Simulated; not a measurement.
# O8YbSi2, r2SCAN: a self-consistent calculation at fixed positions

Program: an electronic-structure code (development build), plane waves with its own PAW datasets. The cell is a crystal's, with a point defect. It was generated, and needn't be a real material.

## Input

Lengths are in Å, energies in eV and positions fractional. Keys for the starting density, mixing and convergence are left out.

```yaml
crystal:
  lattice:
    - [-3.382573, 3.308931, 3.000441]
    - [3.360846, -3.282709, 2.945772]
    - [3.503321, 3.403457, -2.970544]
  atoms:
    - { symbol: O, position: [0.741448, 0.825951, 0.936414] }
    - { symbol: O, position: [0.78736, 0.372859, 0.066156] }
    - { symbol: O, position: [0.330852, 0.760453, 0.530763] }
    - { symbol: O, position: [0.790329, 0.751421, 0.410461] }
    - { symbol: O, position: [0.274825, 0.21754, 0.054461] }
    - { symbol: O, position: [0.175242, 0.276793, 0.549051] }
    - { symbol: O, position: [0.660443, 0.226239, 0.438391] }
    - { symbol: O, position: [0.206484, 0.660658, 0.965564] }
    - { symbol: Yb, position: [0.104789, 0.898715, 0.273085] }
    - { symbol: Si, position: [0.662002, 0.36787, 0.236316] }
    - { symbol: Si, position: [0.387094, 0.645754, 0.776517] }
kpoints:
  mp_grid: { grid: [4, 4, 4], shift: [0.0, 0.0, 0.5] }
magnetization:
  spin_polarized: false
scf:
  occupations: { method: fermi_dirac }
  lower_state_search: standard
hamiltonian:
  pseudopotentials: { kind: paw }
  xc: r2scan
basis:
  ecutwfc: 500
```

## Result

- Free energy: -19625.6551 eV per cell, -1784.1505 eV per atom (its zero depends on the PAW datasets)
- Energy extrapolated to zero smearing: -19625.3845 eV per cell
- Valence electrons: 80
- k-points at the start of the run: 32
- Spin: not polarised

Electrons near each atom are the smooth valence density's integral over a sphere (radii in Å: O 0.95, Yb 1.40, Si 1.40). The spheres may overlap, only waves up to 11 Å⁻¹ are summed, and the values aren't ionic charges.

| Atom | Electrons |
|---|---|
| O 1 | 5.75 |
| O 2 | 5.97 |
| O 3 | 5.63 |
| O 4 | 5.57 |
| O 5 | 5.47 |
| O 6 | 5.66 |
| O 7 | 5.68 |
| O 8 | 5.59 |
| Yb 9 | 22.31 |
| Si 10 | 8.12 |
| Si 11 | 6.53 |

Long-wave Fourier components of the smooth valence density, as its integral over the cell times exp(-iG·r), in electrons:

| h k l | d, Å | Re | Im |
|---|---|---|---|
| 0 0 1 | 4.885 | -2.01 | -22.8 |
| 1 -1 0 | 4.713 | 4.23 | -17.3 |
| 1 0 -1 | 4.510 | 3.53 | 17.1 |
| 0 1 0 | 4.477 | 10.4 | 11.9 |
| 1 0 0 | 4.470 | 12.8 | -10.8 |
| 0 1 -1 | 4.430 | -9.63 | 13.2 |
| 1 -1 -1 | 3.430 | 24.2 | 4.32 |
| 1 -1 1 | 3.354 | -24.4 | -3.76 |
| 1 1 -1 | 2.973 | -3.20 | 17.1 |
| 1 0 -2 | 2.751 | -3.76 | 3.13 |
| 0 1 1 | 2.745 | -0.18 | -12.2 |
| 1 0 1 | 2.724 | -2.72 | -9.86 |
| 0 1 -2 | 2.713 | 0.68 | -15.1 |
| 2 -1 -1 | 2.698 | 3.76 | -3.30 |

This state isn't known to be the ground state.
